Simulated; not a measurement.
# Sb2Te2Zr2F, PBE: a self-consistent calculation at fixed positions

Program: an electronic-structure code (development build), plane waves with its own PAW datasets. The cell is a crystal's, with a point defect. It was generated, and needn't be a real material.

## Input

Lengths are in Å, energies in eV and positions fractional. Keys for the starting density, mixing and convergence are left out.

```yaml
crystal:
  lattice:
    - [4.360256, -0.039377, -0.090199]
    - [-0.039377, 4.478186, -0.061033]
    - [-0.18917, -0.128001, 9.09651]
  atoms:
    - { symbol: Sb, position: [0.015733, 0.035017, 0.990763] }
    - { symbol: Sb, position: [0.509387, 0.507789, 0.993336] }
    - { symbol: Te, position: [0.02341, 0.47629, 0.639821] }
    - { symbol: Te, position: [0.462509, 0.959201, 0.368034] }
    - { symbol: Zr, position: [0.015675, 0.507435, 0.259796] }
    - { symbol: Zr, position: [0.511999, 0.987014, 0.73556] }
    - { symbol: F, position: [0.989825, 0.480843, 0.954827] }
kpoints:
  mp_grid: { grid: [4, 4, 2], shift: [0.0, 0.5, 0.5] }
magnetization:
  spin_polarized: false
scf:
  occupations: { method: fermi_dirac }
  lower_state_search: "off"
hamiltonian:
  pseudopotentials: { kind: paw }
  xc: pbe
total_charge: -1
basis:
  ecutwfc: 420
```

## Result

- Free energy: -36093.4491 eV per cell, -5156.2070 eV per atom (its zero depends on the PAW datasets)
- Energy extrapolated to zero smearing: -36093.3673 eV per cell
- Valence electrons: 94
- k-points at the start of the run: 16
- Spin: not polarised

Electrons near each atom are the smooth valence density's integral over a sphere (radii in Å: Sb 1.40, Te 1.40, Zr 1.40, F 0.96). The spheres may overlap, only waves up to 11 Å⁻¹ are summed, and the values aren't ionic charges.

| Atom | Electrons |
|---|---|
| Sb 1 | 13.30 |
| Sb 2 | 13.25 |
| Te 3 | 14.15 |
| Te 4 | 14.16 |
| Zr 5 | 9.89 |
| Zr 6 | 9.87 |
| F 7 | 6.86 |

Long-wave Fourier components of the smooth valence density, as its integral over the cell times exp(-iG·r), in electrons:

| h k l | d, Å | Re | Im |
|---|---|---|---|
| 0 0 1 | 9.088 | 13.2 | 3.74 |
| 0 0 2 | 4.544 | 8.20 | 5.34 |
| 0 1 0 | 4.476 | -6.61 | -0.29 |
| 1 0 0 | 4.357 | 6.20 | -4.90 |
| 0 1 -1 | 4.061 | -9.98 | -0.30 |
| 1 0 -1 | 3.994 | 8.24 | -0.78 |
| 0 1 1 | 3.971 | -2.78 | -6.71 |
| 1 0 1 | 3.866 | 3.99 | 6.51 |
| 0 1 -2 | 3.235 | -0.34 | -17.8 |
| 1 0 -2 | 3.213 | 2.60 | 14.9 |
| 1 -1 0 | 3.152 | -18.5 | 5.66 |
| 0 1 2 | 3.145 | -7.09 | 11.7 |
| 1 1 0 | 3.093 | -17.8 | -8.50 |
| 1 0 2 | 3.081 | 4.35 | -13.2 |

This state isn't known to be the ground state.
